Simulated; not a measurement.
# F6CaPb, PBEsol: a self-consistent calculation at fixed positions

Program: an electronic-structure code (development build), plane waves with its own PAW datasets. The cell is strained, with displaced atoms. It was generated, and needn't be a real material.

## Input

Lengths are in Å, energies in eV and positions fractional. Keys for the starting density, mixing and convergence are left out.

```yaml
crystal:
  lattice:
    - [0.022023, 4.26399, 4.277027]
    - [4.225937, 0.023098, 4.275952]
    - [4.217315, 4.254292, 0.031721]
  atoms:
    - { symbol: F, position: [0.765196, 0.250402, 0.226673] }
    - { symbol: F, position: [0.266259, 0.725194, 0.24932] }
    - { symbol: F, position: [0.26505, 0.735346, 0.742976] }
    - { symbol: F, position: [0.744387, 0.250305, 0.741624] }
    - { symbol: F, position: [0.229719, 0.283047, 0.644449] }
    - { symbol: F, position: [0.698225, 0.761138, 0.248135] }
    - { symbol: Ca, position: [0.512918, 0.498319, 0.471693] }
    - { symbol: Pb, position: [0.978077, 0.993969, 0.040015] }
kpoints:
  mp_grid: { grid: [4, 4, 4], shift: [0.5, 0.5, 0.5] }
magnetization:
  spin_polarized: false
scf:
  occupations: { method: fermi_dirac, width: 0.0446 }
  lower_state_search: "off"
hamiltonian:
  pseudopotentials: { kind: paw }
  xc: pbesol
basis:
  ecutwfc: 420
```

## Result

- Free energy: -18353.4116 eV per cell, -2294.1764 eV per atom (its zero depends on the PAW datasets)
- Energy extrapolated to zero smearing: -18353.4116 eV per cell
- Valence electrons: 66
- k-points at the start of the run: 32
- Spin: not polarised

Electrons near each atom are the smooth valence density's integral over a sphere (radii in Å: F 0.96, Ca 1.40, Pb 1.40). The spheres may overlap, only waves up to 11 Å⁻¹ are summed, and the values aren't ionic charges.

| Atom | Electrons |
|---|---|
| F 1 | 6.78 |
| F 2 | 6.69 |
| F 3 | 6.62 |
| F 4 | 6.65 |
| F 5 | 6.62 |
| F 6 | 6.71 |
| Ca 7 | 9.25 |
| Pb 8 | 12.02 |

Long-wave Fourier components of the smooth valence density, as its integral over the cell times exp(-iG·r), in electrons:

| h k l | d, Å | Re | Im |
|---|---|---|---|
| 1 1 1 | 4.925 | 4.51 | -0.62 |
| 1 0 0 | 4.891 | 0.51 | 1.65 |
| 0 1 0 | 4.889 | 0.19 | 0.32 |
| 0 0 1 | 4.876 | -1.09 | -4.98 |
| 1 1 0 | 4.261 | 29.1 | -0.01 |
| 1 0 1 | 4.247 | 26.8 | 6.27 |
| 0 1 1 | 4.210 | 28.1 | 1.32 |
| 2 1 1 | 3.020 | 4.33 | -7.07 |
| 1 2 1 | 3.006 | 2.42 | -2.06 |
| 0 1 -1 | 2.997 | 3.59 | 4.78 |
| 1 1 2 | 2.995 | -2.27 | 3.31 |
| 1 -1 0 | 2.986 | 1.56 | 6.80 |
| 1 0 -1 | 2.984 | 2.50 | 3.84 |
| 2 2 1 | 2.577 | 0.95 | 0.40 |

This state isn't known to be the ground state.
